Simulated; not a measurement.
# K2H2F4C, r2SCAN: a self-consistent calculation at fixed positions

Program: an electronic-structure code (development build), plane waves with its own PAW datasets. The cell is a crystal's, with a point defect. It was generated, and needn't be a real material.

## Input

Lengths are in Å, energies in eV and positions fractional. Keys for the starting density, mixing and convergence are left out.

```yaml
crystal:
  lattice:
    - [-2.85834, 2.86904, 3.419605]
    - [2.823054, -2.921842, 3.434189]
    - [2.801044, 2.864547, -3.463568]
  atoms:
    - { symbol: K, position: [0.996261, 0.995926, 0.988124] }
    - { symbol: K, position: [0.499776, 0.494187, 0.992839] }
    - { symbol: H, position: [0.494996, 0.002425, 0.501943] }
    - { symbol: H, position: [0.004622, 0.50238, 0.499966] }
    - { symbol: F, position: [0.640862, 0.145318, 0.785061] }
    - { symbol: F, position: [0.141203, 0.364302, 0.505133] }
    - { symbol: F, position: [0.376078, 0.863268, 0.228099] }
    - { symbol: F, position: [0.866954, 0.644043, 0.508117] }
    - { symbol: C, position: [0.647735, 0.19043, 0.332069] }
kpoints:
  mp_grid: { grid: [4, 4, 5], shift: [0.0, 0.5, 0.5] }
magnetization:
  spin_polarized: false
scf:
  occupations: { method: fermi_dirac }
  lower_state_search: "off"
hamiltonian:
  pseudopotentials: { kind: paw }
  xc: r2scan
basis:
  ecutwfc: 500
```

## Result

- Free energy: -6602.1945 eV per cell, -733.5772 eV per atom (its zero depends on the PAW datasets)
- Energy extrapolated to zero smearing: -6602.0950 eV per cell
- Valence electrons: 52
- k-points at the start of the run: 40
- Spin: not polarised

Electrons near each atom are the smooth valence density's integral over a sphere (radii in Å: K 1.40, H 0.66, F 0.96, C 1.06). The spheres may overlap, only waves up to 11 Å⁻¹ are summed, and the values aren't ionic charges.

| Atom | Electrons |
|---|---|
| K 1 | 8.20 |
| K 2 | 8.23 |
| H 3 | 1.01 |
| H 4 | 0.97 |
| F 5 | 6.86 |
| F 6 | 6.85 |
| F 7 | 6.87 |
| F 8 | 6.86 |
| C 9 | 3.22 |

Long-wave Fourier components of the smooth valence density, as its integral over the cell times exp(-iG·r), in electrons:

| h k l | d, Å | Re | Im |
|---|---|---|---|
| 0 1 -1 | 4.431 | 1.97 | 2.04 |
| 1 0 -1 | 4.370 | -1.76 | -2.93 |
| 1 0 0 | 4.364 | -2.11 | 2.89 |
| 0 1 0 | 4.324 | 1.01 | -3.07 |
| 1 -1 0 | 4.056 | -1.58 | -0.70 |
| 0 0 1 | 3.974 | -0.22 | -1.16 |
| 1 1 -1 | 3.426 | 33.2 | -0.63 |
| 1 -1 1 | 2.866 | 8.04 | 2.36 |
| 1 -1 -1 | 2.812 | 7.45 | -2.13 |
| 0 2 -1 | 2.622 | 1.64 | -0.54 |
| 1 1 -2 | 2.619 | 0.82 | -2.58 |
| 2 0 -1 | 2.613 | 1.49 | 0.70 |
| 1 1 0 | 2.572 | 0.43 | 2.48 |
| 1 -2 1 | 2.417 | 13.7 | 0.73 |

This state isn't known to be the ground state.
